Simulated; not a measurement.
# Ba2CuFO2, PBE: a self-consistent calculation at fixed positions

Program: an electronic-structure code (development build), plane waves with its own PAW datasets. The cell is a known structure type with other elements put in, at an estimated volume. It was generated, and needn't be a real material.

## Input

Lengths are in Å, energies in eV and positions fractional. Keys for the starting density, mixing and convergence are left out.

```yaml
crystal:
  lattice:
    - [2.03761673, 3.52925358, 0.0]
    - [-2.03761673, 3.52925358, 0.0]
    - [0.0, -2.35283572, 9.10173434]
  atoms:
    - { symbol: Ba, position: [0.255, 0.255, 0.765] }
    - { symbol: Ba, position: [0.745, 0.745, 0.235] }
    - { symbol: Cu, position: [0.5, 0.5, 0.5] }
    - { symbol: F, position: [0.0, 0.0, 0.0] }
    - { symbol: O, position: [0.437, 0.437, 0.311] }
    - { symbol: O, position: [0.563, 0.563, 0.689] }
kpoints:
  mp_grid: { grid: [5, 5, 2], shift: [0.5, 0.5, 0.0] }
magnetization:
  spin_polarized: false
scf:
  occupations: { method: fermi_dirac }
  lower_state_search: "off"
hamiltonian:
  pseudopotentials: { kind: paw }
  xc: pbe
basis:
  ecutwfc: 420
```

## Result

- Free energy: -20473.5209 eV per cell, -3412.2535 eV per atom (its zero depends on the PAW datasets)
- Energy extrapolated to zero smearing: -20473.5209 eV per cell
- Valence electrons: 58
- k-points at the start of the run: 18
- Spin: not polarised

Electrons near each atom are the smooth valence density's integral over a sphere (radii in Å: Ba 1.40, Cu 1.40, F 0.96, O 0.95). The spheres may overlap, only waves up to 11 Å⁻¹ are summed, and the values aren't ionic charges.

| Atom | Electrons |
|---|---|
| Ba 1 | 7.47 |
| Ba 2 | 7.47 |
| Cu 3 | 19.69 |
| F 4 | 6.64 |
| O 5 | 5.78 |
| O 6 | 5.78 |

Long-wave Fourier components of the smooth valence density, as its integral over the cell times exp(-iG·r), in electrons:

| h k l | d, Å | Re | Im |
|---|---|---|---|
| 0 0 1 | 9.102 | -14.2 | 0.00 |
| 0 0 2 | 4.551 | 3.44 | 0.00 |
| 0 1 0 | 3.500 | -18.9 | 0.00 |
| 1 0 0 | 3.500 | -18.9 | 0.00 |
| 1 1 -1 | 3.500 | -18.9 | 0.00 |
| 0 1 -1 | 3.417 | 19.6 | 0.00 |
| 1 1 0 | 3.417 | 19.6 | 0.00 |
| 1 0 -1 | 3.417 | 19.6 | 0.00 |
| 0 1 1 | 3.135 | 27.9 | 0.00 |
| 1 0 1 | 3.135 | 27.9 | 0.00 |
| 1 1 -2 | 3.135 | 27.9 | 0.00 |
| 0 0 3 | 3.034 | -2.66 | 0.00 |
| 0 1 -2 | 2.964 | -6.33 | 0.00 |
| 1 0 -2 | 2.964 | -6.33 | 0.00 |

This state isn't known to be the ground state.
